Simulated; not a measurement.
# Sn2As4Zn2, PBE: a self-consistent calculation at fixed positions

Program: an electronic-structure code (development build), plane waves with its own PAW datasets. The cell is strained, with displaced atoms. It was generated, and needn't be a real material.

## Input

Lengths are in Å, energies in eV and positions fractional. Keys for the starting density, mixing and convergence are left out.

```yaml
crystal:
  lattice:
    - [0.00201, 5.845317, -0.010884]
    - [5.845844, 0.00201, 0.015097]
    - [2.90883, 2.934547, -5.847789]
  atoms:
    - { symbol: Sn, position: [0.507187, 0.512012, 0.984133], spin: 0.125 }
    - { symbol: Sn, position: [0.240137, 0.749775, 0.505368], spin: 0.125 }
    - { symbol: As, position: [0.343856, 0.347195, 0.772995], spin: 0.125 }
    - { symbol: As, position: [0.637172, 0.120017, 0.234101], spin: 0.125 }
    - { symbol: As, position: [0.884639, 0.917033, 0.74938], spin: 0.125 }
    - { symbol: As, position: [0.127573, 0.621915, 0.239445], spin: 0.125 }
    - { symbol: Zn, position: [0.015975, 0.975523, 0.996509], spin: 0.125 }
    - { symbol: Zn, position: [0.754084, 0.231211, 0.534863], spin: 0.125 }
kpoints:
  mp_grid: { grid: [4, 4, 3], shift: [0.5, 0.5, 0.0] }
magnetization:
  spin_polarized: true
scf:
  occupations: { method: fermi_dirac, width: 0.0323 }
hamiltonian:
  pseudopotentials: { kind: paw }
  xc: pbe
basis:
  ecutwfc: 420
total_charge: -1.0
```

## Result

- Free energy: -38102.4715 eV per cell, -4762.8089 eV per atom (its zero depends on the PAW datasets)
- Energy extrapolated to zero smearing: -38102.4690 eV per cell
- Valence electrons: 113
- k-points at the start of the run: 24
- Spin: collinear, with every site's spin moment under 0.01 μB

Electrons near each atom are the smooth valence density's integral over a sphere (radii in Å: Sn 1.40, As 1.40, Zn 1.40). The spheres may overlap, only waves up to 11 Å⁻¹ are summed, and the values aren't ionic charges.

| Atom | Electrons |
|---|---|
| Sn 1 | 12.47 |
| Sn 2 | 12.42 |
| As 3 | 14.26 |
| As 4 | 14.16 |
| As 5 | 14.37 |
| As 6 | 14.29 |
| Zn 7 | 11.59 |
| Zn 8 | 11.39 |

Long-wave Fourier components of the smooth valence density, as its integral over the cell times exp(-iG·r), in electrons:

| h k l | d, Å | Re | Im |
|---|---|---|---|
| 0 0 1 | 5.850 | 4.28 | 4.07 |
| 0 1 0 | 5.240 | 4.20 | -0.70 |
| 1 0 1 | 5.237 | -2.46 | 0.49 |
| 1 0 0 | 5.221 | 3.11 | -3.01 |
| 0 1 1 | 5.219 | 3.08 | 2.61 |
| 1 1 1 | 4.135 | 0.94 | 4.03 |
| 1 -1 0 | 4.132 | -0.39 | 3.01 |
| 1 -1 1 | 3.385 | 33.8 | 39.4 |
| 1 1 0 | 3.378 | 35.6 | 42.9 |
| 1 1 2 | 3.375 | 35.8 | -44.1 |
| 1 -1 -1 | 3.365 | 35.9 | -44.3 |
| 0 1 -1 | 3.252 | -6.46 | -2.28 |
| 1 0 2 | 3.250 | 4.39 | -2.91 |
| 1 0 -1 | 3.239 | -2.13 | -2.42 |

This state isn't known to be the ground state.
